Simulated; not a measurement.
# Ba2I2F2, BLYP: a self-consistent calculation at fixed positions

Program: an electronic-structure code (development build), plane waves with its own PAW datasets. The cell is strained, with displaced atoms. It was generated, and needn't be a real material.

## Input

Lengths are in Å, energies in eV and positions fractional. Keys for the starting density, mixing and convergence are left out.

```yaml
crystal:
  lattice:
    - [4.491898, -0.002716, -0.137121]
    - [-0.002716, 4.493667, 0.015403]
    - [-0.234584, 0.026351, 7.804474]
  atoms:
    - { symbol: Ba, position: [0.231217, 0.26108, 0.167847] }
    - { symbol: Ba, position: [0.773321, 0.777187, 0.834273] }
    - { symbol: I, position: [0.243971, 0.242411, 0.647061] }
    - { symbol: I, position: [0.717139, 0.774669, 0.351039] }
    - { symbol: F, position: [0.732064, 0.207318, 0.993183] }
    - { symbol: F, position: [0.245348, 0.705681, 0.020593] }
kpoints:
  mp_grid: { grid: [4, 4, 3], shift: [0.0, 0.5, 0.0] }
magnetization:
  spin_polarized: false
scf:
  occupations: { method: fermi_dirac }
  lower_state_search: "off"
hamiltonian:
  pseudopotentials: { kind: paw }
  xc: blyp
basis:
  ecutwfc: 420
```

## Result

- Free energy: -28630.5892 eV per cell, -4771.7649 eV per atom (its zero depends on the PAW datasets)
- Energy extrapolated to zero smearing: -28630.5892 eV per cell
- Valence electrons: 68
- k-points at the start of the run: 24
- Spin: not polarised

Electrons near each atom are the smooth valence density's integral over a sphere (radii in Å: Ba 1.40, I 1.40, F 0.96). The spheres may overlap, only waves up to 11 Å⁻¹ are summed, and the values aren't ionic charges.

| Atom | Electrons |
|---|---|
| Ba 1 | 7.44 |
| Ba 2 | 7.43 |
| I 3 | 15.22 |
| I 4 | 15.23 |
| F 5 | 6.75 |
| F 6 | 6.75 |

Long-wave Fourier components of the smooth valence density, as the integral over the cell of the density times exp(-iG·r), in electrons:

| h k l | d, Å | Re | Im |
|---|---|---|---|
| 0 0 1 | 7.793 | 3.04 | -0.77 |
| 0 1 0 | 4.494 | 3.22 | -0.23 |
| 1 0 0 | 4.486 | -1.22 | -0.33 |
| 1 0 -1 | 3.994 | -8.43 | -2.20 |
| 0 1 1 | 3.904 | 10.7 | 0.40 |
| 0 0 2 | 3.897 | -0.13 | -1.07 |
| 0 1 -1 | 3.881 | -13.2 | -0.10 |
| 1 0 1 | 3.790 | 11.1 | 2.75 |
| 1 -1 0 | 3.176 | 17.0 | 6.74 |
| 1 1 0 | 3.173 | -18.0 | 3.37 |
| 1 0 -2 | 3.034 | 27.0 | 2.46 |
| 1 -1 -1 | 2.991 | -22.7 | -0.42 |
| 1 1 -1 | 2.979 | 19.7 | 5.21 |
| 0 1 2 | 2.954 | -23.8 | 1.94 |

This state isn't known to be the ground state.
